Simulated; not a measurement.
# ReCaSr2O6, r2SCAN +U: a self-consistent calculation at fixed positions

Program: an electronic-structure code (development build), plane waves with its own PAW datasets. The cell is a known structure type with other elements put in, at an estimated volume. It was generated, and needn't be a real material.

## Input

Lengths are in Å, energies in eV and positions fractional. Keys for the starting density, mixing and convergence are left out.

```yaml
crystal:
  lattice:
    - [0.0, 4.17768851, 4.17768851]
    - [4.17768851, 0.0, 4.17768851]
    - [4.17768851, 4.17768851, 0.0]
  symmetry: { detect: false, time_reversal: true }
  atoms:
    - { symbol: Re, position: [0.0, 0.0, 0.0], spin: 1.0 }
    - { symbol: Ca, position: [0.5, 0.5, 0.5] }
    - { symbol: Sr, position: [0.25, 0.25, 0.25] }
    - { symbol: Sr, position: [0.75, 0.75, 0.75] }
    - { symbol: O, position: [0.772878171, 0.227121829, 0.227121829] }
    - { symbol: O, position: [0.227121829, 0.772878171, 0.772878171] }
    - { symbol: O, position: [0.227121829, 0.772878171, 0.227121829] }
    - { symbol: O, position: [0.772878171, 0.227121829, 0.772878171] }
    - { symbol: O, position: [0.227121829, 0.227121829, 0.772878171] }
    - { symbol: O, position: [0.772878171, 0.772878171, 0.227121829] }
kpoints:
  mp_grid: { grid: [4, 4, 4], shift: [0.0, 0.0, 0.0] }
magnetization:
  spin_polarized: true
scf:
  occupations: { method: fermi_dirac }
hamiltonian:
  pseudopotentials: { kind: paw }
  xc: r2scan
  hubbard:
    projectors: all-electron-ortho-atomic
    sites: [{ species: Re, l: d, u_eff: 2.03 }]
basis:
  ecutwfc: 500
```

## Result

- Free energy: -23233.1863 eV per cell, -2323.3186 eV per atom (its zero depends on the PAW datasets)
- Energy extrapolated to zero smearing: -23233.1708 eV per cell
- Valence electrons: 81
- k-points at the start of the run: 36
- Spin: collinear
- Total spin moment of the cell: about 1.0 μB

Electrons near each atom are the smooth valence density's integral over a sphere (radii in Å: Re 1.40, Ca 1.40, Sr 1.40, O 0.95). The spheres may overlap, only waves up to 11 Å⁻¹ are summed, and the values aren't ionic charges. The spin moments are the program's own, from other spheres that don't overlap.

| Atom | Electrons | Spin moment, μB |
|---|---|---|
| Re 1 | 14.86 | 0.46 |
| Ca 2 | 8.77 | 0.01 |
| Sr 3 | 7.92 | 0.01 |
| Sr 4 | 7.92 | 0.01 |
| O 5 | 5.76 | 0.01 |
| O 6 | 5.76 | 0.01 |
| O 7 | 5.76 | 0.01 |
| O 8 | 5.76 | 0.01 |
| O 9 | 5.76 | 0.01 |
| O 10 | 5.76 | 0.01 |

Eigenvalues of the Hubbard occupation matrices (spin up; spin down):

- Re 1 5d: 0.43 0.43 0.46 0.46 0.91; 0.33 0.37 0.37 0.42 0.42

Long-wave Fourier components of the smooth valence density, as its integral over the cell times exp(-iG·r), in electrons:

| h k l | d, Å | Re | Im |
|---|---|---|---|
| 0 0 1 | 4.824 | 8.35 | 0.00 |
| 0 1 0 | 4.824 | 8.35 | 0.00 |
| 1 0 0 | 4.824 | 8.33 | 0.00 |
| 1 1 1 | 4.824 | 8.35 | 0.00 |
| 0 1 1 | 4.178 | 16.0 | 0.00 |
| 1 0 1 | 4.178 | 16.0 | 0.00 |
| 1 1 0 | 4.178 | 16.0 | 0.00 |
| 0 1 -1 | 2.954 | 14.2 | 0.00 |
| 1 0 -1 | 2.954 | 14.1 | 0.00 |
| 1 1 2 | 2.954 | 14.2 | 0.00 |
| 1 2 1 | 2.954 | 14.2 | 0.00 |
| 1 -1 0 | 2.954 | 14.1 | 0.00 |
| 2 1 1 | 2.954 | 14.1 | 0.00 |
| 1 1 -1 | 2.519 | 0.63 | 0.00 |

This state isn't known to be the ground state.
